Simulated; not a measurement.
# Mo2Na2, a composed functional: a self-consistent calculation at fixed positions

Program: an electronic-structure code (development build), plane waves with its own PAW datasets. The cell is a known structure type with other elements put in, at an estimated volume. It was generated, and needn't be a real material.

## Input

Lengths are in Å, energies in eV and positions fractional. Keys for the starting density, mixing and convergence are left out.

```yaml
crystal:
  lattice:
    - [0.0, 3.374971, 3.374971]
    - [3.374971, 0.0, 3.374971]
    - [3.374971, 3.374971, 0.0]
  atoms:
    - { symbol: Mo, position: [0.5, 0.5, 0.5] }
    - { symbol: Mo, position: [0.75, 0.75, 0.75] }
    - { symbol: Na, position: [0.0, 0.0, 0.0] }
    - { symbol: Na, position: [0.25, 0.25, 0.25] }
kpoints:
  mp_grid: { grid: [5, 5, 5], shift: [0.0, 0.0, 0.0] }
magnetization:
  spin_polarized: false
scf:
  occupations: { method: fermi_dirac }
  lower_state_search: "off"
hamiltonian:
  pseudopotentials: { kind: paw }
  xc:
    exchange: { pbe: { weight: 1.0, kappa: 0.667, mu: 0.1867 } }
    correlation: { pbe: { weight: 1.0, beta: 0.0768 } }
basis:
  ecutwfc: 420
```

## Result

- Free energy: -12814.2838 eV per cell, -3203.5710 eV per atom (its zero depends on the PAW datasets)
- Energy extrapolated to zero smearing: -12814.2416 eV per cell
- Valence electrons: 46
- k-points at the start of the run: 10
- Spin: not polarised

Electrons near each atom are the smooth valence density's integral over a sphere (radii in Å: Mo 1.40, Na 1.40). The spheres may overlap, only waves up to 11 Å⁻¹ are summed, and the values aren't ionic charges.

| Atom | Electrons |
|---|---|
| Mo 1 | 12.40 |
| Mo 2 | 12.40 |
| Na 3 | 8.56 |
| Na 4 | 8.56 |

Long-wave Fourier components of the smooth valence density, as its integral over the cell times exp(-iG·r), in electrons:

| h k l | d, Å | Re | Im |
|---|---|---|---|
| 0 1 0 | 3.897 | -2.31 | 2.31 |
| 1 0 0 | 3.897 | -2.31 | 2.31 |
| 1 1 1 | 3.897 | -2.31 | -2.31 |
| 0 0 1 | 3.897 | -2.31 | 2.31 |
| 0 1 -1 | 2.386 | 23.4 | 0.00 |
| 1 0 -1 | 2.386 | 23.4 | 0.00 |
| 1 2 1 | 2.386 | 23.4 | 0.00 |
| 1 -1 0 | 2.386 | 23.4 | 0.00 |
| 2 1 1 | 2.386 | 23.4 | 0.00 |
| 1 1 2 | 2.386 | 23.4 | 0.00 |
| 1 2 0 | 2.035 | 0.95 | 0.95 |
| 2 1 0 | 2.035 | 0.95 | 0.95 |
| 2 2 1 | 2.035 | 0.95 | -0.95 |
| 0 1 2 | 2.035 | 0.95 | 0.95 |

This state isn't known to be the ground state.
